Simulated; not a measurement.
# Ge4Rh4Lu4, r2SCAN: a self-consistent calculation at fixed positions

Program: an electronic-structure code (development build), plane waves with its own PAW datasets. The cell is a slab in vacuum. It was generated, and needn't be a real material.

## Input

Lengths are in Å, energies in eV and positions fractional. Keys for the starting density, mixing and convergence are left out.

```yaml
crystal:
  lattice:
    - [7.484587, 0.0, 0.0]
    - [0.002642, 6.711231, 0.0]
    - [0.0, 0.0, 19.58171405]
  atoms:
    - { symbol: Ge, position: [0.585099, 0.774661, 0.45608648] }
    - { symbol: Ge, position: [0.086126, 0.721627, 0.55756346] }
    - { symbol: Ge, position: [0.89546, 0.315891, 0.44659928] }
    - { symbol: Ge, position: [0.378617, 0.227744, 0.55919261] }
    - { symbol: Rh, position: [0.552428, 0.180407, 0.45767505] }
    - { symbol: Rh, position: [0.070781, 0.359283, 0.56503306] }
    - { symbol: Rh, position: [0.92619, 0.670385, 0.43407845] }
    - { symbol: Rh, position: [0.445086, 0.887909, 0.56565124] }
    - { symbol: Lu, position: [0.281175, 0.520448, 0.44403743] }
    - { symbol: Lu, position: [0.801408, 0.015057, 0.56592155] }
    - { symbol: Lu, position: [0.199356, 0.00488, 0.45367464] }
    - { symbol: Lu, position: [0.731585, 0.486087, 0.55274413] }
kpoints:
  mp_grid: { grid: [3, 3, 1], shift: [0.0, 0.5, 0.0] }
magnetization:
  spin_polarized: false
scf:
  occupations: { method: fermi_dirac }
  lower_state_search: "off"
hamiltonian:
  pseudopotentials: { kind: paw }
  xc: r2scan
efield:
  axis: 3
  dipole_correction: true
basis:
  ecutwfc: 500
```

## Result

- Free energy: -101847.1292 eV per cell, -8487.2608 eV per atom (its zero depends on the PAW datasets)
- Energy extrapolated to zero smearing: -101846.9730 eV per cell
- Valence electrons: 224
- k-points at the start of the run: 5
- Spin: not polarised

Electrons near each atom are the smooth valence density's integral over a sphere (radii in Å: Ge 1.40, Rh 1.40, Lu 1.40). The spheres may overlap, only waves up to 11 Å⁻¹ are summed, and the values aren't ionic charges.

| Atom | Electrons |
|---|---|
| Ge 1 | 12.99 |
| Ge 2 | 13.01 |
| Ge 3 | 13.07 |
| Ge 4 | 13.22 |
| Rh 5 | 16.24 |
| Rh 6 | 16.34 |
| Rh 7 | 16.22 |
| Rh 8 | 16.27 |
| Lu 9 | 22.81 |
| Lu 10 | 22.78 |
| Lu 11 | 22.80 |
| Lu 12 | 22.92 |

Long-wave Fourier components of the smooth valence density, as the integral over the cell of the density times exp(-iG·r), in electrons:

| h k l | d, Å | Re | Im |
|---|---|---|---|
| 0 0 1 | 19.582 | -207 | 6.21 |
| 0 0 2 | 9.791 | 162 | -9.86 |
| 1 0 0 | 7.485 | 6.88 | -0.83 |
| 1 0 1 | 6.991 | -16.4 | 0.75 |
| 1 0 -1 | 6.991 | 5.41 | 1.28 |
| 0 1 0 | 6.711 | -2.46 | -3.45 |
| 0 0 3 | 6.527 | -98.5 | 9.37 |
| 0 1 1 | 6.349 | 6.72 | 9.49 |
| 0 1 -1 | 6.349 | -2.28 | -2.41 |
| 1 0 2 | 5.946 | 22.0 | -1.42 |
| 1 0 -2 | 5.946 | -18.5 | -1.57 |
| 0 1 2 | 5.536 | -9.34 | -13.6 |
| 0 1 -2 | 5.536 | 6.22 | 6.14 |
| 1 1 0 | 4.998 | -17.8 | -0.04 |

This state isn't known to be the ground state.
